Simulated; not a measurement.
# Mo4O12, a composed functional: a self-consistent calculation at fixed positions

Program: an electronic-structure code (development build), plane waves with its own PAW datasets. The cell is a slab in vacuum. It was generated, and needn't be a real material.

## Input

Lengths are in Å, energies in eV and positions fractional. Keys for the starting density, mixing and convergence are left out.

```yaml
crystal:
  lattice:
    - [14.328451, 0.0, 0.0]
    - [0.014041, -4.094912, 0.0]
    - [0.0, 0.0, 17.485379]
  atoms:
    - { symbol: Mo, position: [0.104428, 0.078922, 0.164208] }
    - { symbol: Mo, position: [0.90069, 0.891168, 0.060285] }
    - { symbol: Mo, position: [0.398635, 0.574001, 0.052971] }
    - { symbol: Mo, position: [0.598608, 0.410047, 0.158493] }
    - { symbol: O, position: [0.229709, 0.048078, 0.168233] }
    - { symbol: O, position: [0.778306, 0.928805, 0.0484] }
    - { symbol: O, position: [0.267904, 0.525002, 0.055251] }
    - { symbol: O, position: [0.723929, 0.478054, 0.169224] }
    - { symbol: O, position: [0.095633, 0.557647, 0.163281] }
    - { symbol: O, position: [0.91397, 0.455451, 0.067905] }
    - { symbol: O, position: [0.405029, 0.026942, 0.057863] }
    - { symbol: O, position: [0.584605, 0.96996, 0.164609] }
    - { symbol: O, position: [0.433336, 0.497425, 0.164975] }
    - { symbol: O, position: [0.558877, 0.456199, 0.042632] }
    - { symbol: O, position: [0.07025, 0.039359, 0.051747] }
    - { symbol: O, position: [0.933662, 0.989308, 0.167123] }
kpoints:
  mp_grid: { grid: [2, 5, 1], shift: [0.5, 0.0, 0.0] }
magnetization:
  spin_polarized: false
scf:
  occupations: { method: fermi_dirac, width: 0.0419 }
  lower_state_search: "off"
hamiltonian:
  pseudopotentials: { kind: paw }
  xc: { exchange: { rpw86: 0.64, slater: 0.36 }, correlation: vwn5 }
basis:
  ecutwfc: 420
```

## Result

- Free energy: -26739.6815 eV per cell, -1671.2301 eV per atom (its zero depends on the PAW datasets)
- Energy extrapolated to zero smearing: -26739.6815 eV per cell
- Valence electrons: 128
- k-points at the start of the run: 5
- Spin: not polarised

Electrons near each atom are the smooth valence density's integral over a sphere (radii in Å: Mo 1.40, O 0.95). The spheres may overlap, only waves up to 11 Å⁻¹ are summed, and the values aren't ionic charges.

| Atom | Electrons |
|---|---|
| Mo 1 | 12.78 |
| Mo 2 | 13.21 |
| Mo 3 | 12.75 |
| Mo 4 | 12.87 |
| O 5 | 5.52 |
| O 6 | 5.58 |
| O 7 | 5.45 |
| O 8 | 5.51 |
| O 9 | 5.58 |
| O 10 | 5.65 |
| O 11 | 5.61 |
| O 12 | 5.63 |
| O 13 | 5.45 |
| O 14 | 5.44 |
| O 15 | 5.44 |
| O 16 | 5.49 |

Long-wave Fourier components of the smooth valence density, as the integral over the cell of the density times exp(-iG·r), in electrons:

| h k l | d, Å | Re | Im |
|---|---|---|---|
| 0 0 1 | 17.485 | 91.7 | -75.5 |
| 1 0 0 | 14.328 | -0.21 | -1.65 |
| 1 0 1 | 11.083 | -1.52 | -1.95 |
| 1 0 -1 | 11.083 | 0.30 | -0.34 |
| 0 0 2 | 8.743 | 17.9 | -91.8 |
| 1 0 2 | 7.463 | -2.27 | -1.25 |
| 1 0 -2 | 7.463 | -0.43 | 0.70 |
| 2 0 0 | 7.164 | 17.3 | 0.14 |
| 2 0 1 | 6.629 | 0.15 | 0.77 |
| 2 0 -1 | 6.629 | 25.4 | 20.9 |
| 0 0 3 | 5.829 | -27.9 | -50.9 |
| 2 0 2 | 5.541 | -1.85 | 16.9 |
| 2 0 -2 | 5.541 | 8.02 | 42.9 |
| 1 0 3 | 5.399 | -2.11 | -0.83 |

This state isn't known to be the ground state.
